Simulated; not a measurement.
# BaBrSePO8, a composed functional: a self-consistent calculation at fixed positions

Program: an electronic-structure code (development build), plane waves with its own PAW datasets. The cell is a crystal's, with a point defect. It was generated, and needn't be a real material.

## Input

Lengths are in Å, energies in eV and positions fractional. Keys for the starting density, mixing and convergence are left out.

```yaml
crystal:
  lattice:
    - [4.270328, 2.696261, 0.018077]
    - [4.262154, -2.683461, 0.14265]
    - [0.498086, 0.187848, -8.361938]
  atoms:
    - { symbol: Ba, position: [0.993484, 0.012185, 0.00114] }
    - { symbol: Br, position: [0.016584, 0.974971, 0.503842] }
    - { symbol: Se, position: [0.638674, 0.609178, 0.705883] }
    - { symbol: P, position: [0.364207, 0.378184, 0.291605] }
    - { symbol: O, position: [0.757745, 0.279198, 0.685904] }
    - { symbol: O, position: [0.723178, 0.244428, 0.310801] }
    - { symbol: O, position: [0.240927, 0.723523, 0.315478] }
    - { symbol: O, position: [0.277594, 0.778789, 0.690067] }
    - { symbol: O, position: [0.762483, 0.758059, 0.559941] }
    - { symbol: O, position: [0.250901, 0.231788, 0.452516] }
    - { symbol: O, position: [0.69564, 0.684236, 0.885596] }
    - { symbol: O, position: [0.316065, 0.310678, 0.107218] }
kpoints:
  mp_grid: { grid: [4, 4, 2], shift: [0.0, 0.5, 0.0] }
magnetization:
  spin_polarized: false
scf:
  occupations: { method: fermi_dirac, width: 0.0119 }
  lower_state_search: "off"
hamiltonian:
  pseudopotentials: { kind: paw }
  xc:
    exchange: { pbe: { weight: 1.0, kappa: 1.289, mu: 0.2226 } }
    correlation: pbesol
basis:
  ecutwfc: 420
```

## Result

- Free energy: -19563.5918 eV per cell, -1630.2993 eV per atom (its zero depends on the PAW datasets)
- Energy extrapolated to zero smearing: -19563.5902 eV per cell
- Valence electrons: 86
- k-points at the start of the run: 16
- Spin: not polarised

Electrons near each atom are the smooth valence density's integral over a sphere (radii in Å: Ba 1.40, Br 1.40, Se 1.40, P 1.39, O 0.95). The spheres may overlap, only waves up to 11 Å⁻¹ are summed, and the values aren't ionic charges.

| Atom | Electrons |
|---|---|
| Ba 1 | 7.28 |
| Br 2 | 6.23 |
| Se 3 | 18.91 |
| P 4 | 7.73 |
| O 5 | 6.02 |
| O 6 | 5.72 |
| O 7 | 5.81 |
| O 8 | 5.82 |
| O 9 | 5.79 |
| O 10 | 5.65 |
| O 11 | 5.82 |
| O 12 | 5.73 |

Long-wave Fourier components of the smooth valence density, as its integral over the cell times exp(-iG·r), in electrons:

| h k l | d, Å | Re | Im |
|---|---|---|---|
| 0 0 1 | 8.363 | -13.8 | 10.9 |
| 1 0 0 | 4.549 | -4.83 | 7.63 |
| 0 1 0 | 4.546 | -5.80 | 6.18 |
| 1 1 0 | 4.263 | 11.9 | -10.4 |
| 0 0 2 | 4.182 | -8.10 | -5.94 |
| 1 0 1 | 4.101 | -19.3 | -7.07 |
| 0 1 -1 | 4.023 | 19.7 | 4.21 |
| 0 1 1 | 3.966 | -18.1 | -9.63 |
| 1 0 -1 | 3.899 | 20.9 | 4.26 |
| 1 1 1 | 3.862 | 20.3 | 2.27 |
| 1 1 -1 | 3.737 | -24.6 | 3.17 |
| 1 0 2 | 3.175 | 16.4 | -4.00 |
| 0 1 -2 | 3.104 | 13.7 | -8.63 |
| 0 1 2 | 3.052 | 15.5 | -2.25 |

This state isn't known to be the ground state.
